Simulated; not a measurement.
# ErI2Br2, r2SCAN: a self-consistent calculation at fixed positions

Program: an electronic-structure code (development build), plane waves with its own PAW datasets. The system is an isolated atom, molecule or cluster in a periodic box.

## Input

Lengths are in Å, energies in eV and positions fractional. Keys for the starting density, mixing and convergence are left out.

```yaml
crystal:
  lattice:
    - [12.001293, 0.0, 0.0]
    - [0.0, 11.753183, 0.0]
    - [0.0, 0.0, 11.934003]
  atoms:
    - { symbol: Er, position: [0.498902514, 0.457943743, 0.509261901] }
    - { symbol: I, position: [0.307852636, 0.326406468, 0.621017582] }
    - { symbol: I, position: [0.692147364, 0.513471103, 0.690411542] }
    - { symbol: Br, position: [0.414318089, 0.685648582, 0.406291652] }
    - { symbol: Br, position: [0.598448168, 0.314351418, 0.309588458] }
kpoints:
  mp_grid: { grid: [1, 1, 1], shift: [0.0, 0.0, 0.0] }
magnetization:
  spin_polarized: false
scf:
  occupations: { method: fermi_dirac }
hamiltonian:
  pseudopotentials: { kind: paw }
  xc: r2scan
basis:
  ecutwfc: 500
```

## Result

- Free energy: -32741.4662 eV per cell, -6548.2932 eV per atom (its zero depends on the PAW datasets)
- Energy extrapolated to zero smearing: -32741.1175 eV per cell
- Valence electrons: 70
- k-points at the start of the run: 1
- Spin: not polarised

Electrons near each atom are the smooth valence density's integral over a sphere (radii in Å: Er 1.40, I 1.40, Br 1.40). The spheres may overlap, only waves up to 11 Å⁻¹ are summed, and the values aren't ionic charges.

| Atom | Electrons |
|---|---|
| Er 1 | 19.64 |
| I 2 | 15.02 |
| I 3 | 14.99 |
| Br 4 | 5.93 |
| Br 5 | 5.92 |

Long-wave Fourier components of the smooth valence density, as its integral over the cell times exp(-iG·r), in electrons:

| h k l | d, Å | Re | Im |
|---|---|---|---|
| 1 0 0 | 12.001 | -43.8 | 0.30 |
| 0 0 1 | 11.934 | -46.7 | 17.7 |
| 0 1 0 | 11.753 | -49.3 | -18.6 |
| 1 0 1 | 8.462 | 30.7 | 4.40 |
| 1 0 -1 | 8.462 | 34.6 | 9.21 |
| 1 1 0 | 8.397 | 23.8 | 1.61 |
| 1 -1 0 | 8.397 | 39.7 | -17.4 |
| 0 1 1 | 8.374 | 39.9 | -4.89 |
| 0 1 -1 | 8.374 | 26.9 | 29.2 |
| 1 1 1 | 6.867 | -12.5 | -15.7 |
| 1 1 -1 | 6.867 | -25.3 | 3.11 |
| 1 -1 1 | 6.867 | -21.3 | 25.1 |
| 1 -1 -1 | 6.867 | -40.6 | -13.4 |
| 2 0 0 | 6.001 | 1.65 | -0.08 |

This state isn't known to be the ground state.
